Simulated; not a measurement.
# Rh6Zn2B4, r2SCAN: a self-consistent calculation at fixed positions

Program: an electronic-structure code (development build), plane waves with its own PAW datasets. The cell is a known structure type with other elements put in, at an estimated volume. It was generated, and needn't be a real material.

## Input

Lengths are in Å, energies in eV and positions fractional. Keys for the starting density, mixing and convergence are left out.

```yaml
crystal:
  lattice:
    - [0.0, 3.057305, 0.0]
    - [5.026671, -1.528652, 0.0]
    - [1.716397, 0.0, -8.751803]
  atoms:
    - { symbol: Rh, position: [0.21879, 0.43758, 0.74873] }
    - { symbol: Rh, position: [0.78121, 0.56242, 0.25127] }
    - { symbol: Rh, position: [0.4968, 0.9936, 0.71032] }
    - { symbol: Rh, position: [0.5032, 0.0064, 0.28968] }
    - { symbol: Rh, position: [0.63894, 0.27788, 0.99695] }
    - { symbol: Rh, position: [0.36106, 0.72212, 0.00305] }
    - { symbol: Zn, position: [0.13845, 0.2769, 0.47466] }
    - { symbol: Zn, position: [0.86155, 0.7231, 0.52534] }
    - { symbol: B, position: [0.155, 0.31, 0.1849] }
    - { symbol: B, position: [0.845, 0.69, 0.8151] }
    - { symbol: B, position: [0.0145, 0.029, 0.8881] }
    - { symbol: B, position: [0.9855, 0.971, 0.1119] }
kpoints:
  mp_grid: { grid: [6, 4, 2], shift: [0.0, 0.5, 0.0] }
magnetization:
  spin_polarized: false
scf:
  occupations: { method: gaussian, width: 0.0257 }
  lower_state_search: "off"
hamiltonian:
  pseudopotentials: { kind: paw }
  xc: r2scan
basis:
  ecutwfc: 500
```

## Result

- Free energy: -45772.5852 eV per cell, -3814.3821 eV per atom (its zero depends on the PAW datasets)
- Energy extrapolated to zero smearing: -45772.5844 eV per cell
- Valence electrons: 138
- k-points at the start of the run: 24
- Spin: not polarised

Electrons near each atom are the smooth valence density's integral over a sphere (radii in Å: Rh 1.40, Zn 1.40, B 1.15). The spheres may overlap, only waves up to 11 Å⁻¹ are summed, and the values aren't ionic charges.

| Atom | Electrons |
|---|---|
| Rh 1 | 16.67 |
| Rh 2 | 16.67 |
| Rh 3 | 16.57 |
| Rh 4 | 16.57 |
| Rh 5 | 16.78 |
| Rh 6 | 16.78 |
| Zn 7 | 11.33 |
| Zn 8 | 11.33 |
| B 9 | 3.12 |
| B 10 | 3.12 |
| B 11 | 3.16 |
| B 12 | 3.16 |

Long-wave Fourier components of the smooth valence density, as its integral over the cell times exp(-iG·r), in electrons:

| h k l | d, Å | Re | Im |
|---|---|---|---|
| 0 0 1 | 8.752 | 7.64 | 0.00 |
| 0 1 0 | 4.933 | -3.59 | 0.00 |
| 0 1 1 | 4.702 | -1.78 | 0.00 |
| 0 0 2 | 4.376 | -7.08 | 0.00 |
| 0 1 -1 | 3.982 | -8.79 | 0.00 |
| 0 1 2 | 3.640 | 0.59 | 0.00 |
| 0 1 -2 | 2.999 | -9.29 | 0.00 |
| 1 0 0 | 2.920 | -15.7 | 0.00 |
| 1 -1 0 | 2.920 | -15.7 | 0.00 |
| 0 0 3 | 2.917 | 17.1 | 0.00 |
| 1 -1 -1 | 2.819 | 0.34 | 0.00 |
| 1 0 1 | 2.819 | 0.34 | 0.00 |
| 0 1 3 | 2.754 | -0.39 | 0.00 |
| 1 0 -1 | 2.724 | -31.7 | 0.00 |

This state isn't known to be the ground state.
